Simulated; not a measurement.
# Er2O6Mn2, PBE +U: a self-consistent calculation at fixed positions

Program: an electronic-structure code (development build), plane waves with its own PAW datasets. The cell is a known structure type with other elements put in, at an estimated volume. It was generated, and needn't be a real material.

## Input

Lengths are in Å, energies in eV and positions fractional. Keys for the starting density, mixing and convergence are left out.

```yaml
crystal:
  lattice:
    - [2.67135445, 1.5423035, 4.29814738]
    - [-2.67135445, 1.5423035, 4.29814738]
    - [0.0, -3.08461606, 4.29814738]
  atoms:
    - { symbol: Er, position: [0.75, 0.75, 0.75], spin: 3.0 }
    - { symbol: Er, position: [0.25, 0.25, 0.25], spin: 3.0 }
    - { symbol: O, position: [0.8067, 0.6933, 0.25] }
    - { symbol: O, position: [0.25, 0.8067, 0.6933] }
    - { symbol: O, position: [0.6933, 0.25, 0.8067] }
    - { symbol: O, position: [0.1933, 0.3067, 0.75] }
    - { symbol: O, position: [0.75, 0.1933, 0.3067] }
    - { symbol: O, position: [0.3067, 0.75, 0.1933] }
    - { symbol: Mn, position: [0.0, 0.0, 0.0], spin: -4.5 }
    - { symbol: Mn, position: [0.5, 0.5, 0.5], spin: -4.5 }
  symmetry: { detect: false, time_reversal: true }
kpoints:
  mp_grid: { grid: [4, 4, 4], shift: [0.5, 0.5, 0.5] }
magnetization:
  spin_polarized: true
scf:
  occupations: { method: fermi_dirac }
  lower_state_search: "off"
hamiltonian:
  pseudopotentials: { kind: paw }
  xc: pbe
  hubbard:
    projectors: all-electron-ortho-atomic
    sites:
      - { species: Er, l: f, u_eff: 5.98 }
      - { species: Mn, l: d, u_eff: 1.89 }
basis:
  ecutwfc: 420
```

## Result

- Free energy: -35382.7521 eV per cell, -3538.2752 eV per atom (its zero depends on the PAW datasets)
- Energy extrapolated to zero smearing: -35382.6952 eV per cell
- Valence electrons: 110
- k-points at the start of the run: 32
- Spin: collinear
- Total spin moment of the cell: about -2.0 μB

Electrons near each atom are the smooth valence density's integral over a sphere (radii in Å: Er 1.40, O 0.95, Mn 1.40). The spheres may overlap, only waves up to 11 Å⁻¹ are summed, and the values aren't ionic charges. The spin moments are the program's own, from other spheres that don't overlap.

| Atom | Electrons | Spin moment, μB |
|---|---|---|
| Er 1 | 19.80 | 2.78 |
| Er 2 | 19.80 | 2.79 |
| O 3 | 5.77 | -0.04 |
| O 4 | 5.77 | -0.04 |
| O 5 | 5.77 | -0.04 |
| O 6 | 5.77 | -0.04 |
| O 7 | 5.77 | -0.04 |
| O 8 | 5.77 | -0.04 |
| Mn 9 | 15.92 | -3.14 |
| Mn 10 | 15.92 | -3.14 |

Long-wave Fourier components of the smooth valence density, as the integral over the cell of the density times exp(-iG·r), in electrons:

| h k l | d, Å | Re | Im |
|---|---|---|---|
| 1 0 1 | 3.759 | -0.79 | 0.00 |
| 0 1 1 | 3.759 | -0.78 | 0.00 |
| 1 1 0 | 3.759 | -0.78 | 0.00 |
| 1 -1 0 | 2.671 | 36.3 | 0.00 |
| 0 1 -1 | 2.671 | 36.3 | 0.00 |
| 1 0 -1 | 2.671 | 36.3 | 0.00 |
| 1 1 2 | 2.645 | 38.1 | 0.00 |
| 1 2 1 | 2.645 | 38.1 | 0.00 |
| 2 1 1 | 2.645 | 38.1 | 0.00 |
| 1 0 2 | 2.269 | -9.70 | 0.00 |
| 0 1 2 | 2.269 | 9.70 | 0.00 |
| 0 2 1 | 2.269 | -9.70 | 0.00 |
| 2 0 1 | 2.269 | 9.70 | 0.00 |
| 1 2 0 | 2.269 | 9.70 | 0.00 |

This state isn't known to be the ground state. An open f shell has many self-consistent states, and a run often ends in a higher one.
